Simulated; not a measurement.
# S15SePb2Mo12, PBE: a self-consistent calculation at fixed positions

Program: an electronic-structure code (development build), plane waves with its own PAW datasets. The cell is a crystal's, with a point defect. It was generated, and needn't be a real material.

## Input

Lengths are in Å, energies in eV and positions fractional. Keys for the starting density, mixing and convergence are left out.

```yaml
crystal:
  lattice:
    - [4.701362, 8.165163, 0.073633]
    - [-4.63359, 2.717845, 3.871094]
    - [4.678318, -2.637912, 7.740467]
  atoms:
    - { symbol: S, position: [0.990912, 0.212548, 0.244144] }
    - { symbol: S, position: [0.493662, 0.264564, 0.749421] }
    - { symbol: S, position: [0.013282, 0.757993, 0.746202] }
    - { symbol: S, position: [0.498097, 0.758357, 0.255283] }
    - { symbol: S, position: [0.306638, 0.140542, 0.04942] }
    - { symbol: S, position: [0.804019, 0.13453, 0.568498] }
    - { symbol: S, position: [0.315162, 0.38236, 0.441527] }
    - { symbol: S, position: [0.828701, 0.405222, 0.929054] }
    - { symbol: S, position: [0.392491, 0.74676, 0.760019] }
    - { symbol: S, position: [0.874899, 0.790277, 0.239828] }
    - { symbol: S, position: [0.161244, 0.853485, 0.431834] }
    - { symbol: S, position: [0.675878, 0.862905, 0.922497] }
    - { symbol: Se, position: [0.211287, 0.596772, 0.062658] }
    - { symbol: S, position: [0.686838, 0.60436, 0.552437] }
    - { symbol: S, position: [0.120482, 0.263548, 0.72292] }
    - { symbol: S, position: [0.607166, 0.281785, 0.233165] }
    - { symbol: Pb, position: [0.989453, 0.008512, 0.971767] }
    - { symbol: Pb, position: [0.48552, 0.001074, 0.501283] }
    - { symbol: Mo, position: [0.328954, 0.401775, 0.874852] }
    - { symbol: Mo, position: [0.821786, 0.429309, 0.396631] }
    - { symbol: Mo, position: [0.065721, 0.231171, 0.512164] }
    - { symbol: Mo, position: [0.587395, 0.242919, 0.001207] }
    - { symbol: Mo, position: [0.105813, 0.56233, 0.314862] }
    - { symbol: Mo, position: [0.576812, 0.55533, 0.817766] }
    - { symbol: Mo, position: [0.19618, 0.576584, 0.602163] }
    - { symbol: Mo, position: [0.673657, 0.578486, 0.112677] }
    - { symbol: Mo, position: [0.415148, 0.785133, 0.005525] }
    - { symbol: Mo, position: [0.927087, 0.779804, 0.50086] }
    - { symbol: Mo, position: [0.425449, 0.439324, 0.164187] }
    - { symbol: Mo, position: [0.914996, 0.445311, 0.660875] }
kpoints:
  mp_grid: { grid: [2, 3, 2], shift: [0.0, 0.5, 0.0] }
magnetization:
  spin_polarized: false
scf:
  occupations: { method: fermi_dirac }
  lower_state_search: "off"
hamiltonian:
  pseudopotentials: { kind: paw }
  xc: pbe
total_charge: -1
basis:
  ecutwfc: 420
```

## Result

- Free energy: -102286.1191 eV per cell, -3409.5373 eV per atom (its zero depends on the PAW datasets)
- Energy extrapolated to zero smearing: -102285.9123 eV per cell
- Valence electrons: 303
- k-points at the start of the run: 8
- Spin: not polarised

Electrons near each atom are the smooth valence density's integral over a sphere (radii in Å: S 1.32, Se 1.40, Pb 1.40, Mo 1.40). The spheres may overlap, only waves up to 11 Å⁻¹ are summed, and the values aren't ionic charges.

| Atom | Electrons |
|---|---|
| S 1 | 5.30 |
| S 2 | 5.87 |
| S 3 | 5.51 |
| S 4 | 5.51 |
| S 5 | 5.45 |
| S 6 | 5.41 |
| S 7 | 5.49 |
| S 8 | 5.35 |
| S 9 | 5.71 |
| S 10 | 5.30 |
| S 11 | 5.64 |
| S 12 | 5.39 |
| Se 13 | 15.52 |
| S 14 | 5.52 |
| S 15 | 5.94 |
| S 16 | 6.02 |
| Pb 17 | 11.84 |
| Pb 18 | 11.81 |
| Mo 19 | 13.16 |
| Mo 20 | 12.81 |
| Mo 21 | 13.14 |
| Mo 22 | 13.00 |
| Mo 23 | 12.72 |
| Mo 24 | 13.19 |
| Mo 25 | 12.92 |
| Mo 26 | 12.91 |
| Mo 27 | 12.92 |
| Mo 28 | 12.83 |
| Mo 29 | 13.36 |
| Mo 30 | 13.07 |

Long-wave Fourier components of the smooth valence density, as its integral over the cell times exp(-iG·r), in electrons:

| h k l | d, Å | Re | Im |
|---|---|---|---|
| 1 0 0 | 9.421 | -0.97 | -11.3 |
| 0 0 1 | 9.419 | 7.18 | 0.45 |
| 1 0 1 | 6.699 | -51.8 | -6.73 |
| 1 0 -1 | 6.623 | -56.5 | -7.84 |
| 0 1 0 | 6.620 | -67.4 | 3.61 |
| 0 1 1 | 5.462 | -0.02 | 6.60 |
| 1 1 0 | 5.444 | 10.6 | 9.26 |
| 1 -1 0 | 5.389 | -1.85 | 6.97 |
| 0 1 -1 | 5.371 | -11.4 | 0.14 |
| 1 1 1 | 4.758 | 44.6 | 4.96 |
| 2 0 0 | 4.710 | 26.0 | 0.24 |
| 0 0 2 | 4.710 | 42.7 | -9.83 |
| 1 -1 -1 | 4.694 | 33.9 | -0.32 |
| 1 1 -1 | 4.671 | 32.6 | 11.2 |

This state isn't known to be the ground state.
